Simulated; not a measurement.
# Zr2Al4C5, BLYP: a self-consistent calculation at fixed positions

Program: an electronic-structure code (development build), plane waves with its own PAW datasets. The cell is disordered. It was generated, and needn't be a real material.

## Input

Lengths are in Å, energies in eV and positions fractional. Keys for the starting density, mixing and convergence are left out.

```yaml
crystal:
  lattice:
    - [5.412724, -0.563574, 0.637637]
    - [0.288837, 5.71724, -0.620521]
    - [0.102757, -0.774533, 4.766384]
  atoms:
    - { symbol: Zr, position: [0.608171, 0.36051, 0.67758] }
    - { symbol: Al, position: [0.481687, 0.640483, 0.321955] }
    - { symbol: Al, position: [0.20185, 0.96907, 0.563419] }
    - { symbol: C, position: [0.136156, 0.699429, 0.188594] }
    - { symbol: C, position: [0.739188, 0.929903, 0.466014] }
    - { symbol: Al, position: [0.182111, 0.609293, 0.732444] }
    - { symbol: Zr, position: [0.45688, 0.98727, 0.030957] }
    - { symbol: C, position: [0.843051, 0.656197, 0.026611] }
    - { symbol: C, position: [0.728118, 0.351489, 0.154899] }
    - { symbol: Al, position: [0.105682, 0.293753, 0.979077] }
    - { symbol: C, position: [0.967576, 0.4995, 0.393637] }
kpoints:
  mp_grid: { grid: [4, 3, 4], shift: [0.5, 0.5, 0.0] }
magnetization:
  spin_polarized: false
scf:
  occupations: { method: fermi_dirac, width: 0.0175 }
  lower_state_search: "off"
hamiltonian:
  pseudopotentials: { kind: paw }
  xc: blyp
basis:
  ecutwfc: 420
```

## Result

- Free energy: -11801.6547 eV per cell, -1072.8777 eV per atom (its zero depends on the PAW datasets)
- Energy extrapolated to zero smearing: -11801.6530 eV per cell
- Valence electrons: 56
- k-points at the start of the run: 24
- Spin: not polarised

Electrons near each atom are the smooth valence density's integral over a sphere (radii in Å: Zr 1.40, Al 1.40, C 1.06). The spheres may overlap, only waves up to 11 Å⁻¹ are summed, and the values aren't ionic charges.

| Atom | Electrons |
|---|---|
| Zr 1 | 10.11 |
| Al 2 | 2.74 |
| Al 3 | 2.56 |
| C 4 | 3.83 |
| C 5 | 3.38 |
| Al 6 | 2.92 |
| Zr 7 | 10.14 |
| C 8 | 3.56 |
| C 9 | 3.73 |
| Al 10 | 2.65 |
| C 11 | 3.69 |

Long-wave Fourier components of the smooth valence density, as its integral over the cell times exp(-iG·r), in electrons:

| h k l | d, Å | Re | Im |
|---|---|---|---|
| 0 1 0 | 5.551 | -3.12 | -0.57 |
| 1 0 0 | 5.413 | -8.75 | 6.22 |
| 0 0 1 | 4.612 | 4.30 | -1.61 |
| 0 1 -1 | 4.106 | -1.23 | 4.39 |
| 1 -1 0 | 3.927 | -12.7 | -11.4 |
| 1 1 0 | 3.826 | -2.07 | 0.62 |
| 1 0 1 | 3.783 | -4.94 | -9.27 |
| 1 -1 1 | 3.526 | -2.65 | 2.40 |
| 1 0 -1 | 3.290 | -1.73 | 1.83 |
| 0 1 1 | 3.168 | 10.2 | 0.61 |
| 1 1 -1 | 3.066 | -5.65 | -9.20 |
| 1 1 1 | 2.837 | -6.85 | 1.29 |
| 0 2 0 | 2.776 | 4.55 | 6.31 |
| 0 2 -1 | 2.707 | 4.04 | -3.05 |

This state isn't known to be the ground state.
